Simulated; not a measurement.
# Si4Ca6, r2SCAN: a self-consistent calculation at fixed positions

Program: an electronic-structure code (development build), plane waves with its own PAW datasets. The cell is a known structure type with other elements put in, then strained and with its atoms displaced. It was generated, and needn't be a real material.

## Input

Lengths are in Å, energies in eV and positions fractional. Keys for the starting density, mixing and convergence are left out.

```yaml
crystal:
  lattice:
    - [4.456129, 0.189345, 0.165233]
    - [0.189345, 4.377095, -0.112537]
    - [0.407738, -0.277704, 10.592185]
  atoms:
    - { symbol: Si, position: [0.273171, 0.236355, 0.365132] }
    - { symbol: Si, position: [0.718026, 0.762944, 0.622931] }
    - { symbol: Ca, position: [0.24171, 0.264797, 0.747547] }
    - { symbol: Ca, position: [0.761, 0.770068, 0.252484] }
    - { symbol: Ca, position: [0.242379, 0.252205, 0.106523] }
    - { symbol: Ca, position: [0.747793, 0.745377, 0.886575] }
    - { symbol: Si, position: [0.775475, 0.278538, 0.003669] }
    - { symbol: Si, position: [0.273288, 0.761263, 0.004516] }
    - { symbol: Ca, position: [0.767287, 0.231061, 0.496279] }
    - { symbol: Ca, position: [0.242215, 0.751956, 0.495899] }
kpoints:
  mp_grid: { grid: [4, 4, 2], shift: [0.5, 0.5, 0.5] }
magnetization:
  spin_polarized: false
scf:
  occupations: { method: fermi_dirac }
  lower_state_search: "off"
hamiltonian:
  pseudopotentials: { kind: paw }
  xc: r2scan
basis:
  ecutwfc: 500
```

## Result

- Free energy: -13482.3872 eV per cell, -1348.2387 eV per atom (its zero depends on the PAW datasets)
- Energy extrapolated to zero smearing: -13482.3042 eV per cell
- Valence electrons: 76
- k-points at the start of the run: 16
- Spin: not polarised

Electrons near each atom are the smooth valence density's integral over a sphere (radii in Å: Si 1.40, Ca 1.40). The spheres may overlap, only waves up to 11 Å⁻¹ are summed, and the values aren't ionic charges.

| Atom | Electrons |
|---|---|
| Si 1 | 3.58 |
| Si 2 | 3.58 |
| Ca 3 | 8.41 |
| Ca 4 | 8.43 |
| Ca 5 | 9.09 |
| Ca 6 | 8.99 |
| Si 7 | 3.48 |
| Si 8 | 3.51 |
| Ca 9 | 8.95 |
| Ca 10 | 8.94 |

Long-wave Fourier components of the smooth valence density, as its integral over the cell times exp(-iG·r), in electrons:

| h k l | d, Å | Re | Im |
|---|---|---|---|
| 0 0 1 | 10.557 | -2.38 | -0.54 |
| 0 0 2 | 5.279 | 8.44 | 0.60 |
| 1 0 0 | 4.433 | 1.44 | -0.07 |
| 0 1 0 | 4.360 | 1.06 | 0.04 |
| 1 0 1 | 4.208 | 1.26 | -0.80 |
| 0 1 -1 | 4.113 | -3.28 | 1.28 |
| 1 0 -1 | 3.977 | -2.09 | 0.22 |
| 0 1 1 | 3.951 | 0.11 | -1.93 |
| 1 0 2 | 3.535 | -9.12 | -0.56 |
| 0 0 3 | 3.519 | -12.4 | -1.27 |
| 0 1 -2 | 3.459 | 9.77 | -0.21 |
| 0 1 2 | 3.272 | -8.84 | -0.24 |
| 1 0 -2 | 3.270 | 9.57 | -0.11 |
| 1 1 0 | 3.256 | -12.0 | 0.34 |

This state isn't known to be the ground state.
